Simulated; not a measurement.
# LuGe, r2SCAN: a self-consistent calculation at fixed positions

Program: an electronic-structure code (development build), plane waves with its own PAW datasets. The cell is a known structure type with other elements put in, at an estimated volume. It was generated, and needn't be a real material.

## Input

Lengths are in Å, energies in eV and positions fractional. Keys for the starting density, mixing and convergence are left out.

```yaml
crystal:
  lattice:
    - [0.0, 2.776691, 2.776691]
    - [2.776691, 0.0, 2.776691]
    - [2.776691, 2.776691, 0.0]
  atoms:
    - { symbol: Lu, position: [0.0, 0.0, 0.0] }
    - { symbol: Ge, position: [0.5, 0.5, 0.5] }
kpoints:
  mp_grid: { grid: [6, 6, 6], shift: [0.0, 0.0, 0.0] }
magnetization:
  spin_polarized: false
scf:
  occupations: { method: methfessel_paxton, width: 0.014 }
  lower_state_search: "off"
hamiltonian:
  pseudopotentials: { kind: paw }
  xc: r2scan
basis:
  ecutwfc: 500
```

## Result

- Free energy: -19047.8999 eV per cell, -9523.9499 eV per atom (its zero depends on the PAW datasets)
- Energy extrapolated to zero smearing: -19047.8998 eV per cell
- Valence electrons: 39
- k-points at the start of the run: 16
- Spin: not polarised

Electrons near each atom are the smooth valence density's integral over a sphere (radii in Å: Lu 1.40, Ge 1.40). The spheres may overlap, only waves up to 11 Å⁻¹ are summed, and the values aren't ionic charges.

| Atom | Electrons |
|---|---|
| Lu 1 | 22.95 |
| Ge 2 | 13.18 |

Long-wave Fourier components of the smooth valence density, as its integral over the cell times exp(-iG·r), in electrons:

| h k l | d, Å | Re | Im |
|---|---|---|---|
| 0 0 1 | 3.206 | 7.72 | 0.00 |
| 0 1 0 | 3.206 | 7.72 | 0.00 |
| 1 0 0 | 3.206 | 7.72 | 0.00 |
| 1 1 1 | 3.206 | 7.72 | 0.00 |
| 0 1 1 | 2.777 | 25.6 | 0.00 |
| 1 0 1 | 2.777 | 25.6 | 0.00 |
| 1 1 0 | 2.777 | 25.6 | 0.00 |
| 1 2 1 | 1.963 | 19.5 | 0.00 |
| 2 1 1 | 1.963 | 19.5 | 0.00 |
| 0 1 -1 | 1.963 | 19.5 | 0.00 |
| 1 0 -1 | 1.963 | 19.5 | 0.00 |
| 1 1 2 | 1.963 | 19.5 | 0.00 |
| 1 -1 0 | 1.963 | 19.5 | 0.00 |
| 0 1 2 | 1.674 | 3.98 | 0.00 |

This state isn't known to be the ground state.
